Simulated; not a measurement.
# Ag3BN3, PBE: a self-consistent calculation at fixed positions

Program: an electronic-structure code (development build), plane waves with its own PAW datasets. The cell is a known structure type with other elements put in, then strained and with its atoms displaced. It was generated, and needn't be a real material.

## Input

Lengths are in Å, energies in eV and positions fractional. Keys for the starting density, mixing and convergence are left out.

```yaml
crystal:
  lattice:
    - [5.00998, 2.832475, 1.135167]
    - [-5.14217, 3.042308, 1.183536]
    - [0.115626, -5.830484, 1.047323]
  atoms:
    - { symbol: Ag, position: [0.51812, 0.50698, 0.014077] }
    - { symbol: Ag, position: [0.978468, 0.463811, 0.464645] }
    - { symbol: Ag, position: [0.514498, 0.027601, 0.504475] }
    - { symbol: B, position: [0.006946, 0.008625, 0.021274] }
    - { symbol: "N", position: [0.848653, 0.137849, 0.992927] }
    - { symbol: "N", position: [0.002719, 0.871824, 0.153057] }
    - { symbol: "N", position: [0.12596, 0.001323, 0.850234] }
kpoints:
  mp_grid: { grid: [6, 6, 6], shift: [0.0, 0.5, 0.5] }
magnetization:
  spin_polarized: false
scf:
  occupations: { method: fermi_dirac }
  lower_state_search: "off"
hamiltonian:
  pseudopotentials: { kind: paw }
  xc: pbe
basis:
  ecutwfc: 420
```

## Result

- Free energy: -24074.0160 eV per cell, -3439.1451 eV per atom (its zero depends on the PAW datasets)
- Energy extrapolated to zero smearing: -24073.9190 eV per cell
- Valence electrons: 75
- k-points at the start of the run: 108
- Spin: not polarised

Electrons near each atom are the smooth valence density's integral over a sphere (radii in Å: Ag 1.40, B 1.15, N 1.02). The spheres may overlap, only waves up to 11 Å⁻¹ are summed, and the values aren't ionic charges.

| Atom | Electrons |
|---|---|
| Ag 1 | 18.02 |
| Ag 2 | 18.06 |
| Ag 3 | 18.00 |
| B 4 | 4.64 |
| N 5 | 4.87 |
| N 6 | 4.96 |
| N 7 | 4.79 |

Long-wave Fourier components of the smooth valence density, as its integral over the cell times exp(-iG·r), in electrons:

| h k l | d, Å | Re | Im |
|---|---|---|---|
| 0 1 -1 | 5.154 | -9.50 | -0.84 |
| 1 -1 0 | 5.073 | -8.89 | -3.03 |
| 1 0 -1 | 4.974 | -9.35 | 3.66 |
| 0 1 0 | 3.171 | -3.26 | -4.85 |
| 1 0 0 | 3.140 | -3.63 | 4.66 |
| 0 0 1 | 3.115 | -3.81 | -3.72 |
| 1 -2 1 | 2.980 | -14.1 | 5.52 |
| 1 1 -2 | 2.920 | -13.5 | 3.93 |
| 2 -1 -1 | 2.876 | -13.5 | -1.31 |
| 1 1 -1 | 2.702 | 37.4 | -1.69 |
| 1 -1 1 | 2.662 | 36.6 | 0.57 |
| 1 -1 -1 | 2.647 | 36.5 | -1.53 |
| 0 2 -2 | 2.577 | 29.5 | -8.65 |
| 2 -2 0 | 2.536 | 30.7 | -8.83 |

This state isn't known to be the ground state.
